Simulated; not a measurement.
# H4As8, r2SCAN: a self-consistent calculation at fixed positions

Program: an electronic-structure code (development build), plane waves with its own PAW datasets. The cell is a known structure type with other elements put in, at an estimated volume. It was generated, and needn't be a real material.

## Input

Lengths are in Å, energies in eV and positions fractional. Keys for the starting density, mixing and convergence are left out.

```yaml
crystal:
  lattice:
    - [8.519978, 0.0, 0.0]
    - [0.0, 6.419006, 0.0]
    - [0.0, 0.0, 3.481799]
  atoms:
    - { symbol: H, position: [0.841, 0.225, 0.25] }
    - { symbol: H, position: [0.159, 0.775, 0.75] }
    - { symbol: H, position: [0.341, 0.275, 0.75] }
    - { symbol: H, position: [0.659, 0.725, 0.25] }
    - { symbol: As, position: [0.148, 0.081, 0.25] }
    - { symbol: As, position: [0.852, 0.919, 0.75] }
    - { symbol: As, position: [0.648, 0.419, 0.75] }
    - { symbol: As, position: [0.352, 0.581, 0.25] }
    - { symbol: As, position: [0.541, 0.122, 0.25] }
    - { symbol: As, position: [0.459, 0.878, 0.75] }
    - { symbol: As, position: [0.041, 0.378, 0.75] }
    - { symbol: As, position: [0.959, 0.622, 0.25] }
kpoints:
  mp_grid: { grid: [2, 3, 5], shift: [0.0, 0.5, 0.5] }
magnetization:
  spin_polarized: false
scf:
  occupations: { method: fermi_dirac, width: 0.0139 }
  lower_state_search: "off"
hamiltonian:
  pseudopotentials: { kind: paw }
  xc: r2scan
basis:
  ecutwfc: 500
```

## Result

- Free energy: -38967.4769 eV per cell, -3247.2897 eV per atom (its zero depends on the PAW datasets)
- Energy extrapolated to zero smearing: -38967.4735 eV per cell
- Valence electrons: 124
- k-points at the start of the run: 12
- Spin: not polarised

Electrons near each atom are the smooth valence density's integral over a sphere (radii in Å: H 0.66, As 1.40). The spheres may overlap, only waves up to 11 Å⁻¹ are summed, and the values aren't ionic charges.

| Atom | Electrons |
|---|---|
| H 1 | 0.48 |
| H 2 | 0.48 |
| H 3 | 0.48 |
| H 4 | 0.48 |
| As 5 | 13.63 |
| As 6 | 13.63 |
| As 7 | 13.63 |
| As 8 | 13.63 |
| As 9 | 14.00 |
| As 10 | 14.00 |
| As 11 | 14.00 |
| As 12 | 14.00 |

Long-wave Fourier components of the smooth valence density, as its integral over the cell times exp(-iG·r), in electrons:

| h k l | d, Å | Re | Im |
|---|---|---|---|
| 1 1 0 | 5.127 | -8.61 | 0.00 |
| 1 -1 0 | 5.127 | -8.61 | 0.00 |
| 2 0 0 | 4.260 | 26.7 | 0.00 |
| 2 1 0 | 3.550 | -33.0 | 0.00 |
| 2 -1 0 | 3.550 | 33.0 | 0.00 |
| 1 0 1 | 3.223 | -20.5 | 0.00 |
| 1 0 -1 | 3.223 | 20.5 | 0.00 |
| 0 2 0 | 3.209 | 20.8 | 0.00 |
| 1 2 0 | 3.003 | -16.3 | 0.00 |
| 1 -2 0 | 3.003 | 16.3 | 0.00 |
| 1 1 1 | 2.880 | 13.5 | 0.00 |
| 1 1 -1 | 2.880 | -13.5 | 0.00 |
| 1 -1 1 | 2.880 | -13.5 | 0.00 |
| 1 -1 -1 | 2.880 | 13.5 | 0.00 |

This state isn't known to be the ground state.
